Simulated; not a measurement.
# Ba2F4Br2Sb2, a composed functional: a self-consistent calculation at fixed positions

Program: an electronic-structure code (development build), plane waves with its own PAW datasets. The cell is a known structure type with other elements put in, then strained and with its atoms displaced. It was generated, and needn't be a real material.

## Input

Lengths are in Å, energies in eV and positions fractional. Keys for the starting density, mixing and convergence are left out.

```yaml
crystal:
  lattice:
    - [6.084811, -0.088286, 0.101715]
    - [3.138956, -6.642373, -0.002251]
    - [-0.095889, -0.045782, -5.716665]
  atoms:
    - { symbol: Ba, position: [0.870383, 0.253397, 0.750439] }
    - { symbol: Ba, position: [0.130651, 0.737261, 0.252989] }
    - { symbol: F, position: [0.279309, 0.006099, 0.997728] }
    - { symbol: F, position: [0.718216, 0.000473, 0.502223] }
    - { symbol: F, position: [0.711464, 0.001953, 0.007917] }
    - { symbol: F, position: [0.28876, 0.991839, 0.498077] }
    - { symbol: Br, position: [0.246162, 0.509709, 0.747542] }
    - { symbol: Br, position: [0.771885, 0.490346, 0.247509] }
    - { symbol: Sb, position: [0.569198, 0.856262, 0.757537] }
    - { symbol: Sb, position: [0.428269, 0.133863, 0.251007] }
kpoints:
  mp_grid: { grid: [4, 3, 3], shift: [0.0, 0.5, 0.5] }
magnetization:
  spin_polarized: false
scf:
  occupations: { method: fermi_dirac }
  lower_state_search: "off"
hamiltonian:
  pseudopotentials: { kind: paw }
  xc: { exchange: { pbe: 0.52, rpbe: 0.48 }, correlation: vwn5 }
basis:
  ecutwfc: 420
```

## Result

- Free energy: -34064.5971 eV per cell, -3406.4597 eV per atom (its zero depends on the PAW datasets)
- Energy extrapolated to zero smearing: -34064.5120 eV per cell
- Valence electrons: 92
- k-points at the start of the run: 19
- Spin: not polarised

Electrons near each atom are the smooth valence density's integral over a sphere (radii in Å: Ba 1.40, F 0.96, Br 1.40, Sb 1.40). The spheres may overlap, only waves up to 11 Å⁻¹ are summed, and the values aren't ionic charges.

| Atom | Electrons |
|---|---|
| Ba 1 | 7.36 |
| Ba 2 | 7.36 |
| F 3 | 6.79 |
| F 4 | 6.78 |
| F 5 | 6.79 |
| F 6 | 6.79 |
| Br 7 | 6.16 |
| Br 8 | 6.16 |
| Sb 9 | 13.16 |
| Sb 10 | 13.21 |

Long-wave Fourier components of the smooth valence density, as its integral over the cell times exp(-iG·r), in electrons:

| h k l | d, Å | Re | Im |
|---|---|---|---|
| 0 1 0 | 6.595 | 30.7 | 0.51 |
| 0 0 1 | 5.714 | 0.38 | -0.20 |
| 1 1 0 | 5.585 | -18.7 | -0.63 |
| 1 0 0 | 5.461 | -17.8 | -0.25 |
| 0 1 1 | 4.355 | -6.34 | -0.69 |
| 0 1 -1 | 4.283 | 6.92 | 0.14 |
| 1 1 -1 | 4.043 | -8.90 | -1.61 |
| 1 0 -1 | 4.024 | 7.66 | 0.81 |
| 1 1 1 | 3.947 | 7.15 | 0.59 |
| 1 0 1 | 3.876 | -8.21 | -0.16 |
| 1 2 0 | 3.614 | -17.2 | -0.73 |
| 1 -1 0 | 3.514 | -17.8 | 0.44 |
| 0 2 0 | 3.298 | 18.3 | -0.68 |
| 1 2 -1 | 3.063 | -28.9 | -1.48 |

This state isn't known to be the ground state.
